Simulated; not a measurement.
# W8Hf16, r2SCAN: a self-consistent calculation at fixed positions

Program: an electronic-structure code (development build), plane waves with its own PAW datasets. The cell is disordered. It was generated, and needn't be a real material.

## Input

Lengths are in Å, energies in eV and positions fractional. Keys for the starting density, mixing and convergence are left out.

```yaml
crystal:
  lattice:
    - [7.740643, 0.170698, -0.082607]
    - [0.822504, 7.036222, -1.773996]
    - [-0.008317, 1.034286, 8.136414]
  atoms:
    - { symbol: W, position: [0.515804, 0.018348, 0.36603] }
    - { symbol: W, position: [0.259211, 0.291293, 0.368255] }
    - { symbol: W, position: [0.026602, 0.103579, 0.447781] }
    - { symbol: W, position: [0.532878, 0.90292, 0.882661] }
    - { symbol: W, position: [0.837269, 0.85392, 0.340378] }
    - { symbol: W, position: [0.103027, 0.241832, 0.06095] }
    - { symbol: W, position: [0.33411, 0.309701, 0.815606] }
    - { symbol: W, position: [0.241863, 0.55747, 0.178775] }
    - { symbol: Hf, position: [0.000739, 0.295303, 0.744374] }
    - { symbol: Hf, position: [0.96707, 0.92422, 0.067832] }
    - { symbol: Hf, position: [0.959405, 0.800498, 0.747206] }
    - { symbol: Hf, position: [0.156967, 0.750511, 0.469471] }
    - { symbol: Hf, position: [0.903987, 0.569534, 0.106585] }
    - { symbol: Hf, position: [0.720849, 0.564948, 0.819442] }
    - { symbol: Hf, position: [0.306503, 0.670222, 0.773641] }
    - { symbol: Hf, position: [0.561304, 0.659699, 0.19755] }
    - { symbol: Hf, position: [0.466326, 0.246934, 0.107419] }
    - { symbol: Hf, position: [0.652501, 0.803725, 0.586409] }
    - { symbol: Hf, position: [0.74721, 0.159054, 0.900805] }
    - { symbol: Hf, position: [0.307149, 0.933864, 0.121964] }
    - { symbol: Hf, position: [0.793335, 0.241529, 0.236351] }
    - { symbol: Hf, position: [0.471157, 0.526189, 0.480358] }
    - { symbol: Hf, position: [0.704788, 0.229307, 0.563124] }
    - { symbol: Hf, position: [0.904925, 0.516451, 0.453282] }
kpoints:
  mp_grid: { grid: [3, 3, 3], shift: [0.0, 0.5, 0.5] }
magnetization:
  spin_polarized: false
scf:
  occupations: { method: fermi_dirac }
  lower_state_search: "off"
hamiltonian:
  pseudopotentials: { kind: paw }
  xc: r2scan
basis:
  ecutwfc: 500
```

## Result

- Free energy: -334881.0659 eV per cell, -13953.3777 eV per atom (its zero depends on the PAW datasets)
- Energy extrapolated to zero smearing: -334880.6886 eV per cell
- Valence electrons: 528
- k-points at the start of the run: 14
- Spin: not polarised

Electrons near each atom are the smooth valence density's integral over a sphere (radii in Å: W 1.40, Hf 1.40). The spheres may overlap, only waves up to 11 Å⁻¹ are summed, and the values aren't ionic charges.

| Atom | Electrons |
|---|---|
| W 1 | 12.82 |
| W 2 | 12.80 |
| W 3 | 12.88 |
| W 4 | 12.72 |
| W 5 | 13.07 |
| W 6 | 12.81 |
| W 7 | 12.35 |
| W 8 | 12.76 |
| Hf 9 | 24.43 |
| Hf 10 | 24.59 |
| Hf 11 | 24.38 |
| Hf 12 | 24.50 |
| Hf 13 | 24.57 |
| Hf 14 | 24.37 |
| Hf 15 | 24.30 |
| Hf 16 | 24.35 |
| Hf 17 | 24.63 |
| Hf 18 | 24.70 |
| Hf 19 | 24.48 |
| Hf 20 | 24.58 |
| Hf 21 | 24.56 |
| Hf 22 | 24.48 |
| Hf 23 | 24.41 |
| Hf 24 | 24.38 |

Long-wave Fourier components of the smooth valence density, as its integral over the cell times exp(-iG·r), in electrons:

| h k l | d, Å | Re | Im |
|---|---|---|---|
| 0 0 1 | 8.143 | 1.33 | -18.0 |
| 1 0 0 | 7.670 | 16.5 | 55.7 |
| 0 1 0 | 7.183 | -24.6 | 19.0 |
| 0 1 -1 | 5.737 | 46.1 | -11.8 |
| 1 1 0 | 5.641 | 30.6 | -3.35 |
| 1 0 1 | 5.605 | -17.6 | 3.49 |
| 1 0 -1 | 5.562 | 22.1 | -25.9 |
| 0 1 1 | 5.093 | 16.7 | -32.3 |
| 1 -1 0 | 4.919 | -16.3 | -1.31 |
| 1 1 -1 | 4.841 | -7.08 | -11.1 |
| 1 1 1 | 4.456 | -16.7 | -0.16 |
| 1 -1 1 | 4.382 | -23.2 | -22.8 |
| 0 0 2 | 4.071 | -3.31 | -25.2 |
| 1 -1 -1 | 4.058 | 34.2 | -22.6 |

This state isn't known to be the ground state.
